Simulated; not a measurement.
# AgBr, a composed functional: a self-consistent calculation at fixed positions

Program: an electronic-structure code (development build), plane waves with its own PAW datasets. The cell is a known structure type with other elements put in, at an estimated volume. It was generated, and needn't be a real material.

## Input

Lengths are in Å, energies in eV and positions fractional. Keys for the starting density, mixing and convergence are left out.

```yaml
crystal:
  lattice:
    - [0.0, 2.872703, 2.872703]
    - [2.872703, 0.0, 2.872703]
    - [2.872703, 2.872703, 0.0]
  atoms:
    - { symbol: Ag, position: [0.5, 0.5, 0.5] }
    - { symbol: Br, position: [0.0, 0.0, 0.0] }
kpoints:
  mp_grid: { grid: [5, 5, 5], shift: [0.0, 0.0, 0.0] }
magnetization:
  spin_polarized: false
scf:
  occupations: { method: gaussian, width: 0.1469 }
  lower_state_search: "off"
hamiltonian:
  pseudopotentials: { kind: paw }
  xc: { exchange: r2scan, correlation: pbe }
basis:
  ecutwfc: 500
```

## Result

- Free energy: -10396.9733 eV per cell, -5198.4867 eV per atom (its zero depends on the PAW datasets)
- Energy extrapolated to zero smearing: -10396.9733 eV per cell
- Valence electrons: 26
- k-points at the start of the run: 10
- Spin: not polarised

Electrons near each atom are the smooth valence density's integral over a sphere (radii in Å: Ag 1.40, Br 1.40). The spheres may overlap, only waves up to 11 Å⁻¹ are summed, and the values aren't ionic charges.

| Atom | Electrons |
|---|---|
| Ag 1 | 17.88 |
| Br 2 | 6.15 |

Long-wave Fourier components of the smooth valence density, as its integral over the cell times exp(-iG·r), in electrons:

| h k l | d, Å | Re | Im |
|---|---|---|---|
| 0 0 1 | 3.317 | -10.1 | 0.00 |
| 0 1 0 | 3.317 | -10.1 | 0.00 |
| 1 0 0 | 3.317 | -10.1 | 0.00 |
| 1 1 1 | 3.317 | -10.1 | 0.00 |
| 0 1 1 | 2.873 | 14.9 | 0.00 |
| 1 0 1 | 2.873 | 14.9 | 0.00 |
| 1 1 0 | 2.873 | 14.9 | 0.00 |
| 0 1 -1 | 2.031 | 9.49 | 0.00 |
| 1 0 -1 | 2.031 | 9.49 | 0.00 |
| 1 1 2 | 2.031 | 9.49 | 0.00 |
| 1 -1 0 | 2.031 | 9.49 | 0.00 |
| 1 2 1 | 2.031 | 9.49 | 0.00 |
| 2 1 1 | 2.031 | 9.49 | 0.00 |
| 0 1 2 | 1.732 | -6.62 | 0.00 |

This state isn't known to be the ground state.
